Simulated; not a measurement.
# Rh6CaAs4, PBE: a self-consistent calculation at fixed positions

Program: an electronic-structure code (development build), plane waves with its own PAW datasets. The cell matches entry 1522255 of the Crystallography Open Database, at 1.034 times its volume per atom.

## Input

Lengths are in Å, energies in eV and positions fractional. Keys for the starting density, mixing and convergence are left out.

```yaml
crystal:
  lattice:
    - [7.281878, 0.0, 0.0]
    - [-3.640939, 6.306293, 0.0]
    - [0.0, 0.0, 3.797174]
  atoms:
    - { symbol: Rh, position: [0.535, 0.465, 0.0] }
    - { symbol: Rh, position: [0.93, 0.465, 0.0] }
    - { symbol: Rh, position: [0.535, 0.07, 0.0] }
    - { symbol: Ca, position: [0.0, 0.0, 0.0] }
    - { symbol: As, position: [0.812, 0.188, 0.5] }
    - { symbol: As, position: [0.376, 0.188, 0.5] }
    - { symbol: As, position: [0.812, 0.624, 0.5] }
    - { symbol: As, position: [0.3333, 0.6667, 0.0] }
    - { symbol: Rh, position: [0.2002, 0.7998, 0.5] }
    - { symbol: Rh, position: [0.5996, 0.7998, 0.5] }
    - { symbol: Rh, position: [0.2002, 0.4004, 0.5] }
kpoints:
  mp_grid: { grid: [3, 3, 5], shift: [0.0, 0.0, 0.0] }
magnetization:
  spin_polarized: false
scf:
  occupations: { method: fermi_dirac }
  lower_state_search: "off"
hamiltonian:
  pseudopotentials: { kind: paw }
  xc: pbe
basis:
  ecutwfc: 420
```

## Result

- Free energy: -59665.9029 eV per cell, -5424.1730 eV per atom (its zero depends on the PAW datasets)
- Energy extrapolated to zero smearing: -59665.8124 eV per cell
- Valence electrons: 172
- k-points at the start of the run: 12
- Spin: not polarised

Electrons near each atom are the smooth valence density's integral over a sphere (radii in Å: Rh 1.40, Ca 1.40, As 1.40). The spheres may overlap, only waves up to 11 Å⁻¹ are summed, and the values aren't ionic charges.

| Atom | Electrons |
|---|---|
| Rh 1 | 16.36 |
| Rh 2 | 16.37 |
| Rh 3 | 16.37 |
| Ca 4 | 8.54 |
| As 5 | 14.39 |
| As 6 | 14.39 |
| As 7 | 14.39 |
| As 8 | 14.58 |
| Rh 9 | 16.45 |
| Rh 10 | 16.45 |
| Rh 11 | 16.45 |

Long-wave Fourier components of the smooth valence density, as its integral over the cell times exp(-iG·r), in electrons:

| h k l | d, Å | Re | Im |
|---|---|---|---|
| 0 1 0 | 6.306 | -16.4 | 3.10 |
| 1 0 0 | 6.306 | -16.4 | -3.10 |
| 1 -1 0 | 6.306 | -16.5 | 3.10 |
| 0 0 1 | 3.797 | -16.2 | 0.00 |
| 1 1 0 | 3.641 | -6.47 | 0.00 |
| 1 -2 0 | 3.641 | -6.47 | 0.01 |
| 2 -1 0 | 3.641 | -6.47 | 0.01 |
| 0 1 1 | 3.253 | -9.59 | -3.69 |
| 0 1 -1 | 3.253 | -9.59 | -3.69 |
| 1 0 1 | 3.253 | -9.59 | 3.69 |
| 1 0 -1 | 3.253 | -9.59 | 3.69 |
| 1 -1 1 | 3.253 | -9.60 | -3.70 |
| 1 -1 -1 | 3.253 | -9.60 | -3.70 |
| 0 2 0 | 3.153 | -1.25 | -9.12 |

This state isn't known to be the ground state.
